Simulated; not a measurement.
# Yb2Au2, PBE: a self-consistent calculation at fixed positions

Program: an electronic-structure code (development build), plane waves with its own PAW datasets. The cell is a known structure type with other elements put in, then strained and with its atoms displaced. It was generated, and needn't be a real material.

## Input

Lengths are in Å, energies in eV and positions fractional. Keys for the starting density, mixing and convergence are left out.

```yaml
crystal:
  lattice:
    - [3.461709, 0.00092, -0.000497]
    - [1.729493, -5.139845, 0.000909]
    - [0.000624, 0.000981, -4.347935]
  atoms:
    - { symbol: Yb, position: [0.143173, 0.719615, 0.780575] }
    - { symbol: Yb, position: [0.849644, 0.244597, 0.262983] }
    - { symbol: Au, position: [0.429198, 0.146861, 0.792684] }
    - { symbol: Au, position: [0.570675, 0.856756, 0.243338] }
kpoints:
  mp_grid: { grid: [6, 4, 4], shift: [0.5, 0.5, 0.5] }
magnetization:
  spin_polarized: false
scf:
  occupations: { method: fermi_dirac }
  lower_state_search: "off"
hamiltonian:
  pseudopotentials: { kind: paw }
  xc: pbe
basis:
  ecutwfc: 420
```

## Result

- Free energy: -53889.4797 eV per cell, -13472.3699 eV per atom (its zero depends on the PAW datasets)
- Energy extrapolated to zero smearing: -53889.3873 eV per cell
- Valence electrons: 86
- k-points at the start of the run: 48
- Spin: not polarised

Electrons near each atom are the smooth valence density's integral over a sphere (radii in Å: Yb 1.40, Au 1.40). The spheres may overlap, only waves up to 11 Å⁻¹ are summed, and the values aren't ionic charges.

| Atom | Electrons |
|---|---|
| Yb 1 | 22.32 |
| Yb 2 | 22.44 |
| Au 3 | 18.30 |
| Au 4 | 18.34 |

Long-wave Fourier components of the smooth valence density, as the integral over the cell of the density times exp(-iG·r), in electrons:

| h k l | d, Å | Re | Im |
|---|---|---|---|
| 0 1 0 | 5.140 | 16.3 | -0.60 |
| 0 0 1 | 4.348 | 6.74 | -0.82 |
| 0 1 -1 | 3.320 | 16.1 | 6.75 |
| 0 1 1 | 3.319 | -12.7 | -1.93 |
| 1 0 0 | 3.281 | -1.83 | 0.47 |
| 1 1 0 | 3.280 | 3.15 | 3.75 |
| 1 0 1 | 2.620 | 30.6 | -3.50 |
| 1 1 1 | 2.619 | -30.5 | 1.52 |
| 1 0 -1 | 2.619 | -34.1 | -4.94 |
| 1 1 -1 | 2.618 | 26.7 | 6.33 |
| 0 2 0 | 2.570 | -33.7 | -6.43 |
| 1 -1 0 | 2.436 | -27.9 | 2.11 |
| 1 2 0 | 2.435 | -23.5 | -4.96 |
| 0 2 -1 | 2.213 | -21.4 | -3.39 |

This state isn't known to be the ground state.
